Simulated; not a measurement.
# NaO2Co, a composed functional: a self-consistent calculation at fixed positions

Program: an electronic-structure code (development build), plane waves with its own PAW datasets. The cell is a known structure type with other elements put in, at an estimated volume. It was generated, and needn't be a real material.

## Input

Lengths are in Å, energies in eV and positions fractional. Keys for the starting density, mixing and convergence are left out.

```yaml
crystal:
  lattice:
    - [3.016603, 0.0, 0.0]
    - [-1.508302, 2.612458, 0.0]
    - [0.0, -1.741635, 5.041305]
  atoms:
    - { symbol: Na, position: [0.0, 0.0, 0.0] }
    - { symbol: O, position: [0.234, 0.468, 0.702] }
    - { symbol: O, position: [0.766, 0.532, 0.298] }
    - { symbol: Co, position: [0.5, 0.0, 0.5], spin: 3.0 }
kpoints:
  mp_grid: { grid: [7, 7, 4], shift: [0, 0, 0] }
magnetization:
  spin_polarized: true
scf:
  occupations: { method: fermi_dirac }
hamiltonian:
  pseudopotentials: { kind: paw }
  xc:
    exchange: pbe
    correlation: pbe
    exx: { coeff: 0.379, omega: 0.143 }
basis:
  ecutwfc: 420
```

## Result

- Free energy: -7745.6782 eV per cell, -1936.4195 eV per atom (its zero depends on the PAW datasets)
- Energy extrapolated to zero smearing: -7745.6782 eV per cell
- Valence electrons: 38
- k-points at the start of the run: 60
- Spin: collinear
- Total spin moment of the cell: about 4.0 μB

Electrons near each atom are the smooth valence density's integral over a sphere (radii in Å: Na 1.40, O 0.95, Co 1.39). The spheres may overlap, only waves up to 11 Å⁻¹ are summed, and the values aren't ionic charges. The spin moments are the program's own, from other spheres that don't overlap.

| Atom | Electrons | Spin moment, μB |
|---|---|---|
| Na 1 | 8.67 | 0.00 |
| O 2 | 5.78 | 0.33 |
| O 3 | 5.78 | 0.33 |
| Co 4 | 16.74 | 3.21 |

Long-wave Fourier components of the smooth valence density, as its integral over the cell times exp(-iG·r), in electrons:

| h k l | d, Å | Re | Im |
|---|---|---|---|
| 0 0 1 | 5.041 | -10.2 | 0.00 |
| 1 -1 0 | 2.574 | -4.25 | 0.00 |
| 1 0 0 | 2.574 | -4.25 | 0.00 |
| 0 1 -1 | 2.574 | -4.25 | 0.00 |
| 0 0 2 | 2.521 | 10.7 | 0.00 |
| 1 0 -1 | 2.469 | 9.45 | 0.00 |
| 0 1 0 | 2.469 | 9.45 | 0.00 |
| 1 -1 1 | 2.469 | 9.45 | 0.00 |
| 1 -1 -1 | 2.149 | 21.8 | 0.00 |
| 0 1 -2 | 2.149 | 21.8 | 0.00 |
| 1 0 1 | 2.149 | 21.8 | 0.00 |
| 1 0 -2 | 1.977 | -1.18 | 0.00 |
| 1 -1 2 | 1.977 | -1.18 | 0.00 |
| 0 1 1 | 1.977 | -1.18 | 0.00 |

This state isn't known to be the ground state.
